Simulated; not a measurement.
# Te2Pr, PBE: a self-consistent calculation at fixed positions

Program: an electronic-structure code (development build), plane waves with its own PAW datasets. The cell is a crystal's, with a point defect. It was generated, and needn't be a real material.

## Input

Lengths are in Å, energies in eV and positions fractional. Keys for the starting density, mixing and convergence are left out.

```yaml
crystal:
  lattice:
    - [-6.414552, 3.218035, 3.151116]
    - [3.202041, -0.029633, 3.170279]
    - [3.157446, 3.103415, 0.014961]
  atoms:
    - { symbol: Te, position: [0.237132, 0.735726, 0.739602] }
    - { symbol: Te, position: [0.801104, 0.271458, 0.225487] }
    - { symbol: Pr, position: [0.496938, 0.489232, 0.452325] }
kpoints:
  mp_grid: { grid: [3, 5, 5], shift: [0.5, 0.0, 0.0] }
magnetization:
  spin_polarized: false
scf:
  occupations: { method: fermi_dirac }
  lower_state_search: "off"
hamiltonian:
  pseudopotentials: { kind: paw }
  xc: pbe
basis:
  ecutwfc: 420
```

## Result

- Free energy: -20896.6014 eV per cell, -6965.5338 eV per atom (its zero depends on the PAW datasets)
- Energy extrapolated to zero smearing: -20896.4012 eV per cell
- Valence electrons: 45
- k-points at the start of the run: 38
- Spin: not polarised

Electrons near each atom are the smooth valence density's integral over a sphere (radii in Å: Te 1.40, Pr 1.40). The spheres may overlap, only waves up to 11 Å⁻¹ are summed, and the values aren't ionic charges.

| Atom | Electrons |
|---|---|
| Te 1 | 14.08 |
| Te 2 | 13.98 |
| Pr 3 | 10.27 |

Long-wave Fourier components of the smooth valence density, as its integral over the cell times exp(-iG·r), in electrons:

| h k l | d, Å | Re | Im |
|---|---|---|---|
| 1 0 0 | 7.361 | -5.15 | -0.89 |
| 1 -1 -1 | 3.824 | -9.79 | 3.16 |
| 0 1 0 | 3.823 | -9.80 | -0.41 |
| 0 0 1 | 3.765 | -5.85 | -2.00 |
| 1 -1 0 | 3.683 | -14.7 | 1.80 |
| 2 0 0 | 3.680 | -12.6 | 5.11 |
| 0 1 1 | 3.638 | -15.1 | 0.65 |
| 1 0 -1 | 3.615 | -13.9 | 2.86 |
| 2 -1 -1 | 3.193 | 23.5 | -7.96 |
| 1 1 0 | 3.162 | 24.5 | -2.14 |
| 1 0 1 | 3.139 | 24.8 | 1.63 |
| 2 -1 0 | 2.937 | -10.4 | 1.28 |
| 2 0 -1 | 2.894 | -12.3 | 4.04 |
| 1 1 1 | 2.891 | -9.54 | -1.84 |

This state isn't known to be the ground state.
